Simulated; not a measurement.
# Hg2Cs4Se4, PBE: a self-consistent calculation at fixed positions

Program: an electronic-structure code (development build), plane waves with its own PAW datasets. The cell is strained, with displaced atoms. It was generated, and needn't be a real material.

## Input

Lengths are in Å, energies in eV and positions fractional. Keys for the starting density, mixing and convergence are left out.

```yaml
crystal:
  lattice:
    - [8.139526, 0.176604, 0.058095]
    - [0.222893, 10.603417, 0.063032]
    - [0.033439, 0.028746, 4.669374]
  atoms:
    - { symbol: Hg, position: [0.500725, 0.490275, 0.999665] }
    - { symbol: Hg, position: [0.989554, 0.012573, 0.015958] }
    - { symbol: Cs, position: [0.413651, 0.840544, 0.459112] }
    - { symbol: Cs, position: [0.586511, 0.154396, 0.487982] }
    - { symbol: Cs, position: [0.891387, 0.680047, 0.499937] }
    - { symbol: Cs, position: [0.13188, 0.335871, 0.508308] }
    - { symbol: Se, position: [0.224657, 0.58665, 0.058796] }
    - { symbol: Se, position: [0.783169, 0.427333, 0.973572] }
    - { symbol: Se, position: [0.738659, 0.91064, 0.942927] }
    - { symbol: Se, position: [0.291318, 0.068013, 0.959253] }
kpoints:
  mp_grid: { grid: [3, 2, 4], shift: [0.5, 0.5, 0.0] }
magnetization:
  spin_polarized: false
scf:
  occupations: { method: cold, width: 0.1601 }
  lower_state_search: "off"
hamiltonian:
  pseudopotentials: { kind: paw }
  xc: pbe
basis:
  ecutwfc: 420
```

## Result

- Free energy: -72194.5171 eV per cell, -7219.4517 eV per atom (its zero depends on the PAW datasets)
- Energy extrapolated to zero smearing: -72194.5171 eV per cell
- Valence electrons: 140
- k-points at the start of the run: 12
- Spin: not polarised

Electrons near each atom are the smooth valence density's integral over a sphere (radii in Å: Hg 1.40, Cs 1.40, Se 1.40). The spheres may overlap, only waves up to 11 Å⁻¹ are summed, and the values aren't ionic charges.

| Atom | Electrons |
|---|---|
| Hg 1 | 18.71 |
| Hg 2 | 18.63 |
| Cs 3 | 6.69 |
| Cs 4 | 6.70 |
| Cs 5 | 6.70 |
| Cs 6 | 6.69 |
| Se 7 | 15.02 |
| Se 8 | 15.05 |
| Se 9 | 15.09 |
| Se 10 | 14.98 |

Long-wave Fourier components of the smooth valence density, as its integral over the cell times exp(-iG·r), in electrons:

| h k l | d, Å | Re | Im |
|---|---|---|---|
| 0 1 0 | 10.595 | 1.30 | 0.88 |
| 1 0 0 | 8.133 | -1.42 | 0.81 |
| 1 1 0 | 6.589 | 13.2 | 2.21 |
| 1 -1 0 | 6.323 | 17.3 | -0.41 |
| 0 2 0 | 5.298 | 52.6 | 0.64 |
| 0 0 1 | 4.669 | 62.5 | 2.42 |
| 1 2 0 | 4.528 | -33.9 | -2.17 |
| 1 -2 0 | 4.355 | 31.9 | 2.42 |
| 0 1 1 | 4.291 | 2.27 | 5.93 |
| 0 1 -1 | 4.254 | -4.14 | -6.88 |
| 1 0 1 | 4.074 | -6.71 | 0.59 |
| 2 0 0 | 4.067 | -13.2 | 7.61 |
| 1 0 -1 | 4.025 | 9.57 | 3.44 |
| 2 1 0 | 3.852 | -4.59 | 1.32 |

This state isn't known to be the ground state.
